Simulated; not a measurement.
# SiFe2Mn, PBE: a self-consistent calculation at fixed positions

Program: an electronic-structure code (development build), plane waves with its own PAW datasets. The cell is a known structure type with other elements put in, at an estimated volume. It was generated, and needn't be a real material.

## Input

Lengths are in Å, energies in eV and positions fractional. Keys for the starting density, mixing and convergence are left out.

```yaml
crystal:
  lattice:
    - [0.0, 2.79583658, 2.79583658]
    - [2.79583658, 0.0, 2.79583658]
    - [2.79583658, 2.79583658, 0.0]
  atoms:
    - { symbol: Si, position: [0.5, 0.5, 0.5] }
    - { symbol: Fe, position: [0.25, 0.25, 0.25], spin: 4, spin_axis: [0.70711, 0.70711, 0.0] }
    - { symbol: Fe, position: [0.75, 0.75, 0.75], spin: -4, spin_axis: [0.70711, 0.70711, 0.0] }
    - { symbol: Mn, position: [0.0, 0.0, 0.0], spin: 4.5, spin_axis: [0.70711, 0.70711, 0.0] }
kpoints:
  mp_grid: { grid: [6, 6, 6], shift: [0.0, 0.0, 0.0] }
magnetization:
  noncollinear: true
  spin_orbit: false
scf:
  occupations: { method: gaussian, width: 0.2428 }
hamiltonian:
  pseudopotentials: { kind: paw }
  xc: pbe
basis:
  ecutwfc: 420
```

## Result

- Free energy: -13497.0145 eV per cell, -3374.2536 eV per atom (its zero depends on the PAW datasets)
- Energy extrapolated to zero smearing: -13496.9597 eV per cell
- Valence electrons: 51
- k-points at the start of the run: 16
- Spin: spinor wavefunctions
- Total spin moment of the cell: about (2.1, 2.1, 0.0) μB

Electrons near each atom are the smooth valence density's integral over a sphere (radii in Å: Si 1.40, Fe 1.40, Mn 1.40). The spheres may overlap, only waves up to 11 Å⁻¹ are summed, and the values aren't ionic charges. The spin moments are the program's own, under a smooth weight round each atom that overlaps its neighbours', so an atom can show some of a neighbour's spin and they needn't add up to the total.

| Atom | Electrons | Spin moment (x, y, z), μB |
|---|---|---|
| Si 1 | 3.97 | -0.01, -0.01, 0.00 |
| Fe 2 | 16.32 | 0.23, 0.23, 0.00 |
| Fe 3 | 16.32 | 0.23, 0.23, 0.00 |
| Mn 4 | 15.05 | 1.64, 1.64, 0.00 |

Long-wave Fourier components of the smooth valence density, as its integral over the cell times exp(-iG·r), in electrons:

| h k l | d, Å | Re | Im |
|---|---|---|---|
| 1 1 1 | 3.228 | 9.55 | 0.00 |
| 0 1 0 | 3.228 | 9.55 | 0.00 |
| 1 0 0 | 3.228 | 9.55 | 0.00 |
| 0 0 1 | 3.228 | 9.55 | 0.00 |
| 0 1 1 | 2.796 | -11.2 | 0.00 |
| 1 0 1 | 2.796 | -11.2 | 0.00 |
| 1 1 0 | 2.796 | -11.2 | 0.00 |
| 0 1 -1 | 1.977 | 23.9 | 0.00 |
| 1 0 -1 | 1.977 | 23.9 | 0.00 |
| 1 1 2 | 1.977 | 23.9 | 0.00 |
| 1 2 1 | 1.977 | 23.9 | 0.00 |
| 1 -1 0 | 1.977 | 23.9 | 0.00 |
| 2 1 1 | 1.977 | 23.9 | 0.00 |
| 2 2 1 | 1.686 | 6.29 | 0.00 |

This state isn't known to be the ground state.
